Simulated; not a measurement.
# Bi2YIO4, a composed functional: a self-consistent calculation at fixed positions

Program: an electronic-structure code (development build), plane waves with its own PAW datasets. The cell matches entry 1526549 of the Crystallography Open Database, at 1.015 times its volume per atom. It carries a charge of +1 e.

## Input

Lengths are in Å, energies in eV and positions fractional. Keys for the starting density, mixing and convergence are left out.

```yaml
crystal:
  lattice:
    - [3.916595, 0.0, 0.0]
    - [0.0, 3.916595, 0.0]
    - [0.0, 0.0, 9.598306]
  atoms:
    - { symbol: Bi, position: [0.5, 0.5, 0.7414] }
    - { symbol: Bi, position: [0.5, 0.5, 0.2586] }
    - { symbol: "Y", position: [0.0, 0.0, 0.0] }
    - { symbol: I, position: [0.0, 0.0, 0.5] }
    - { symbol: O, position: [0.5, 0.0, 0.858] }
    - { symbol: O, position: [0.0, 0.5, 0.858] }
    - { symbol: O, position: [0.5, 0.0, 0.142] }
    - { symbol: O, position: [0.0, 0.5, 0.142] }
kpoints:
  mp_grid: { grid: [3, 3, 1], shift: [0, 0, 0] }
magnetization:
  spin_polarized: false
scf:
  occupations: { method: fermi_dirac }
hamiltonian:
  pseudopotentials: { kind: paw }
  xc: { exchange: pbe, correlation: pbe, exx: { coeff: 0.206 } }
total_charge: 1
basis:
  ecutwfc: 420
```

## Result

The hybrid ran on the mesh above. Its free energy and density were then corrected to a 5×5×2 mesh, by adding the change that a PBE run showed between the two meshes.

- Free energy: -38443.6441 eV per cell, -4805.4555 eV per atom (its zero depends on the PAW datasets)
- Valence electrons: 81
- k-points at the start of the run: 3
- Spin: not polarised

Electrons near each atom are the smooth valence density's integral over a sphere (radii in Å: Bi 1.40, Y 1.40, I 1.40, O 0.95). The spheres may overlap, only waves up to 11 Å⁻¹ are summed, and the values aren't ionic charges.

| Atom | Electrons |
|---|---|
| Bi 1 | 12.58 |
| Bi 2 | 12.58 |
| Y 3 | 8.80 |
| I 4 | 14.96 |
| O 5 | 5.66 |
| O 6 | 5.66 |
| O 7 | 5.66 |
| O 8 | 5.66 |

Long-wave Fourier components of the smooth valence density, as the integral over the cell of the density times exp(-iG·r), in electrons:

| h k l | d, Å | Re | Im |
|---|---|---|---|
| 0 0 1 | 9.598 | 7.26 | 0.00 |
| 0 0 2 | 4.799 | -5.43 | 0.00 |
| 0 1 0 | 3.917 | -0.54 | 0.00 |
| 1 0 0 | 3.917 | -0.54 | 0.00 |
| 0 1 1 | 3.626 | -4.18 | 0.00 |
| 0 1 -1 | 3.626 | -4.18 | 0.00 |
| 1 0 1 | 3.626 | -4.18 | 0.00 |
| 1 0 -1 | 3.626 | -4.18 | 0.00 |
| 0 0 3 | 3.199 | -19.1 | 0.00 |
| 0 1 2 | 3.034 | 31.2 | 0.00 |
| 0 1 -2 | 3.034 | 31.2 | 0.00 |
| 1 0 2 | 3.034 | 31.2 | 0.00 |
| 1 0 -2 | 3.034 | 31.2 | 0.00 |
| 1 1 0 | 2.769 | 11.3 | 0.00 |

This state isn't known to be the ground state.
